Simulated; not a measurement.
# P4, r2SCAN: a self-consistent calculation at fixed positions

Program: an electronic-structure code (development build), plane waves with its own PAW datasets. The cell is a known structure type with other elements put in, at an estimated volume. It was generated, and needn't be a real material.

## Input

Lengths are in Å, energies in eV and positions fractional. Keys for the starting density, mixing and convergence are left out.

```yaml
crystal:
  lattice:
    - [2.682475, 1.824942, 0.0]
    - [2.682475, -1.824942, 0.0]
    - [0.0, 0.0, -7.102235]
  atoms:
    - { symbol: P, position: [0.139, 0.861, 0.8886] }
    - { symbol: P, position: [0.361, 0.639, 0.3886] }
    - { symbol: P, position: [0.861, 0.139, 0.1114] }
    - { symbol: P, position: [0.639, 0.361, 0.6114] }
kpoints:
  mp_grid: { grid: [6, 6, 3], shift: [0.0, 0.0, 0.0] }
magnetization:
  spin_polarized: false
scf:
  occupations: { method: tetrahedron }
  lower_state_search: "off"
hamiltonian:
  pseudopotentials: { kind: paw }
  xc: r2scan
basis:
  ecutwfc: 500
```

## Result

- Free energy: -3032.0660 eV per cell, -758.0165 eV per atom (its zero depends on the PAW datasets)
- Valence electrons: 20
- k-points at the start of the run: 26
- Spin: not polarised

Electrons near each atom are the smooth valence density's integral over a sphere (radii in Å: P 1.39). The spheres may overlap, only waves up to 11 Å⁻¹ are summed, and the values aren't ionic charges.

| Atom | Electrons |
|---|---|
| P 1 | 4.75 |
| P 2 | 4.75 |
| P 3 | 4.75 |
| P 4 | 4.75 |

Long-wave Fourier components of the smooth valence density, as its integral over the cell times exp(-iG·r), in electrons:

| h k l | d, Å | Re | Im |
|---|---|---|---|
| 0 0 2 | 3.551 | 1.82 | 0.00 |
| 0 1 1 | 2.777 | 2.99 | 0.00 |
| 0 1 -1 | 2.777 | 2.99 | 0.00 |
| 1 0 1 | 2.777 | 2.99 | 0.00 |
| 1 0 -1 | 2.777 | 2.99 | 0.00 |
| 1 1 0 | 2.683 | 5.36 | 0.00 |
| 0 1 2 | 2.300 | -2.09 | 0.00 |
| 0 1 -2 | 2.300 | 2.09 | 0.00 |
| 1 0 2 | 2.300 | 2.09 | 0.00 |
| 1 0 -2 | 2.300 | -2.09 | 0.00 |
| 1 1 2 | 2.140 | 0.50 | 0.00 |
| 1 1 -2 | 2.140 | 0.50 | 0.00 |
| 0 1 3 | 1.863 | 0.16 | 0.00 |
| 0 1 -3 | 1.863 | 0.16 | 0.00 |

This state isn't known to be the ground state.
